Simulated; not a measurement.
# Cu4Ce2, r2SCANh: a self-consistent calculation at fixed positions

Program: an electronic-structure code (development build), plane waves with its own PAW datasets. The cell is a known structure type with other elements put in, at an estimated volume. It was generated, and needn't be a real material.

## Input

Lengths are in Å, energies in eV and positions fractional. Keys for the starting density, mixing and convergence are left out.

```yaml
crystal:
  lattice:
    - [0.0, 3.93027, 3.93027]
    - [3.93027, 0.0, 3.93027]
    - [3.93027, 3.93027, 0.0]
  atoms:
    - { symbol: Cu, position: [0.625, 0.625, 0.625], spin: 1.0 }
    - { symbol: Cu, position: [0.125, 0.625, 0.625], spin: -1.0 }
    - { symbol: Cu, position: [0.625, 0.625, 0.125], spin: -1.0 }
    - { symbol: Cu, position: [0.625, 0.125, 0.625], spin: -1.0 }
    - { symbol: Ce, position: [0.0, 0.0, 0.0], spin: 1.0 }
    - { symbol: Ce, position: [0.25, 0.25, 0.25], spin: 1.0 }
kpoints:
  mp_grid: { grid: [2, 2, 2], shift: [0, 0, 0] }
magnetization:
  spin_polarized: true
scf:
  occupations: { method: fermi_dirac }
hamiltonian:
  pseudopotentials: { kind: paw }
  xc: r2scanh
basis:
  ecutwfc: 500
```

## Result

The hybrid ran on the mesh above. Its free energy and density were then corrected to a 4×4×4 mesh, by adding the change that an r2SCAN run showed between the two meshes.

- Free energy: -39699.7680 eV per cell, -6616.6280 eV per atom (its zero depends on the PAW datasets)
- Valence electrons: 100
- k-points at the start of the run: 4
- Spin: collinear
- Total spin moment of the cell: about 3.4 μB

Electrons near each atom are the smooth valence density's integral over a sphere (radii in Å: Cu 1.40, Ce 1.40). The spheres may overlap, only waves up to 11 Å⁻¹ are summed, and the values aren't ionic charges. The spin moments are the program's own, from other spheres that don't overlap.

| Atom | Electrons | Spin moment, μB |
|---|---|---|
| Cu 1 | 18.38 | 0.15 |
| Cu 2 | 18.38 | 0.15 |
| Cu 3 | 18.38 | 0.15 |
| Cu 4 | 18.38 | 0.15 |
| Ce 5 | 9.36 | 1.41 |
| Ce 6 | 9.36 | 1.41 |

Long-wave Fourier components of the smooth valence density, as the integral over the cell of the density times exp(-iG·r), in electrons:

| h k l | d, Å | Re | Im |
|---|---|---|---|
| 0 0 1 | 4.538 | -16.2 | 16.2 |
| 0 1 0 | 4.538 | -16.2 | 16.2 |
| 1 0 0 | 4.538 | -16.2 | 16.2 |
| 1 1 1 | 4.538 | -16.2 | -16.2 |
| 0 1 -1 | 2.779 | 7.90 | 0.00 |
| 1 0 -1 | 2.779 | 7.90 | 0.00 |
| 1 1 2 | 2.779 | 7.88 | 0.00 |
| 1 2 1 | 2.779 | 7.88 | 0.00 |
| 1 -1 0 | 2.779 | 7.90 | 0.00 |
| 2 1 1 | 2.779 | 7.88 | 0.00 |
| 0 1 2 | 2.370 | 21.0 | 21.0 |
| 0 2 1 | 2.370 | 21.0 | 21.0 |
| 1 0 2 | 2.370 | 21.0 | 21.0 |
| 1 1 -1 | 2.370 | 21.0 | -21.0 |

This state isn't known to be the ground state. The atoms' spin moments are those before the correction to the finer mesh. A hybrid can settle in a wrong state on a partly filled d or f shell, so these values are doubtful.
